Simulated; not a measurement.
# NdBi, PBE: a self-consistent calculation at fixed positions

Program: an electronic-structure code (development build), plane waves with its own PAW datasets. The cell is a known structure type with other elements put in, then strained and with its atoms displaced. It was generated, and needn't be a real material.

## Input

Lengths are in Å, energies in eV and positions fractional. Keys for the starting density, mixing and convergence are left out.

```yaml
crystal:
  lattice:
    - [0.072999, 3.239981, 3.332457]
    - [3.221043, 0.096602, 3.308854]
    - [3.378153, 3.37349, -0.060509]
  atoms:
    - { symbol: Nd, position: [0.033682, 0.906698, 0.952991] }
    - { symbol: Bi, position: [0.48675, 0.502769, 0.521489] }
kpoints:
  mp_grid: { grid: [5, 5, 5], shift: [0.5, 0.0, 0.5] }
magnetization:
  spin_polarized: false
scf:
  occupations: { method: fermi_dirac }
  lower_state_search: "off"
hamiltonian:
  pseudopotentials: { kind: paw }
  xc: pbe
basis:
  ecutwfc: 420
```

## Result

- Free energy: -19726.9086 eV per cell, -9863.4543 eV per atom (its zero depends on the PAW datasets)
- Energy extrapolated to zero smearing: -19726.5721 eV per cell
- Valence electrons: 29
- k-points at the start of the run: 63
- Spin: not polarised

Electrons near each atom are the smooth valence density's integral over a sphere (radii in Å: Nd 1.40, Bi 1.40). The spheres may overlap, only waves up to 11 Å⁻¹ are summed, and the values aren't ionic charges.

| Atom | Electrons |
|---|---|
| Nd 1 | 11.55 |
| Bi 2 | 13.08 |

Long-wave Fourier components of the smooth valence density, as its integral over the cell times exp(-iG·r), in electrons:

| h k l | d, Å | Re | Im |
|---|---|---|---|
| 0 0 1 | 3.935 | -1.84 | 3.91 |
| 1 1 1 | 3.841 | -3.36 | 5.97 |
| 1 0 0 | 3.724 | -1.67 | -2.55 |
| 0 1 0 | 3.689 | -2.89 | 4.70 |
| 1 1 0 | 3.350 | 15.8 | 3.29 |
| 0 1 1 | 3.256 | 13.0 | 4.18 |
| 1 0 1 | 3.252 | 15.8 | 0.15 |
| 1 1 2 | 2.386 | 8.32 | 2.67 |
| 1 0 -1 | 2.365 | 9.58 | -0.99 |
| 0 1 -1 | 2.345 | 10.0 | 1.97 |
| 2 1 1 | 2.322 | 9.62 | 2.07 |
| 1 2 1 | 2.307 | 6.85 | 3.71 |
| 1 -1 0 | 2.224 | 8.01 | -2.41 |
| 1 1 -1 | 2.043 | -0.94 | -0.69 |

This state isn't known to be the ground state.
